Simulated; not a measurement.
# C2O2N4H8, a composed functional: a self-consistent calculation at fixed positions

Program: an electronic-structure code (development build), plane waves with its own PAW datasets. The cell matches entry 2003112 of the Crystallography Open Database, at 1.020 times its volume per atom.

## Input

Lengths are in Å, energies in eV and positions fractional. Keys for the starting density, mixing and convergence are left out.

```yaml
crystal:
  lattice:
    - [5.625232, 0.0, 0.0]
    - [0.0, 5.625232, 0.0]
    - [0.0, 0.0, 4.725135]
  atoms:
    - { symbol: C, position: [0.0, 0.5, 0.3283] }
    - { symbol: C, position: [0.5, 0.0, 0.6717] }
    - { symbol: O, position: [0.0, 0.5, 0.5963] }
    - { symbol: O, position: [0.5, 0.0, 0.4037] }
    - { symbol: "N", position: [0.1447, 0.6447, 0.1784] }
    - { symbol: "N", position: [0.6447, 0.8553, 0.8216] }
    - { symbol: "N", position: [0.8553, 0.3553, 0.1784] }
    - { symbol: "N", position: [0.3553, 0.1447, 0.8216] }
    - { symbol: H, position: [0.2552, 0.7552, 0.2845] }
    - { symbol: H, position: [0.7552, 0.7448, 0.7155] }
    - { symbol: H, position: [0.7448, 0.2448, 0.2845] }
    - { symbol: H, position: [0.2448, 0.2552, 0.7155] }
    - { symbol: H, position: [0.1428, 0.6428, 0.9661] }
    - { symbol: H, position: [0.6428, 0.8572, 0.0339] }
    - { symbol: H, position: [0.8572, 0.3572, 0.9661] }
    - { symbol: H, position: [0.3572, 0.1428, 0.0339] }
kpoints:
  mp_grid: { grid: [3, 3, 4], shift: [0.0, 0.0, 0.5] }
magnetization:
  spin_polarized: false
scf:
  occupations: { method: fermi_dirac, width: 0.0122 }
  lower_state_search: "off"
hamiltonian:
  pseudopotentials: { kind: paw }
  xc: { exchange: rpw86, correlation: pbe }
basis:
  ecutwfc: 420
```

## Result

- Free energy: -3341.6702 eV per cell, -208.8544 eV per atom (its zero depends on the PAW datasets)
- Energy extrapolated to zero smearing: -3341.6702 eV per cell
- Valence electrons: 48
- k-points at the start of the run: 6
- Spin: not polarised

Electrons near each atom are the smooth valence density's integral over a sphere (radii in Å: C 1.06, O 0.95, N 1.02, H 0.66). The spheres may overlap, only waves up to 11 Å⁻¹ are summed, and the values aren't ionic charges.

| Atom | Electrons |
|---|---|
| C 1 | 5.53 |
| C 2 | 5.53 |
| O 3 | 5.96 |
| O 4 | 5.96 |
| N 5 | 5.64 |
| N 6 | 5.64 |
| N 7 | 5.64 |
| N 8 | 5.64 |
| H 9 | 0.95 |
| H 10 | 0.95 |
| H 11 | 0.95 |
| H 12 | 0.95 |
| H 13 | 0.97 |
| H 14 | 0.97 |
| H 15 | 0.97 |
| H 16 | 0.97 |

Long-wave Fourier components of the smooth valence density, as its integral over the cell times exp(-iG·r), in electrons:

| h k l | d, Å | Re | Im |
|---|---|---|---|
| 0 0 1 | 4.725 | -1.82 | 0.00 |
| 1 1 0 | 3.978 | -22.7 | 0.00 |
| 1 -1 0 | 3.978 | -22.7 | 0.00 |
| 0 1 1 | 3.618 | 0.00 | 6.94 |
| 0 1 -1 | 3.618 | 0.00 | -6.94 |
| 1 0 1 | 3.618 | 0.00 | -6.94 |
| 1 0 -1 | 3.618 | 0.00 | 6.94 |
| 1 1 1 | 3.043 | 6.37 | -9.77 |
| 1 1 -1 | 3.043 | 6.37 | 9.77 |
| 1 -1 1 | 3.043 | 6.37 | 9.77 |
| 1 -1 -1 | 3.043 | 6.37 | -9.77 |
| 0 2 0 | 2.813 | 6.75 | 0.00 |
| 2 0 0 | 2.813 | 6.75 | 0.00 |
| 1 2 0 | 2.516 | -10.5 | 0.00 |

This state isn't known to be the ground state.
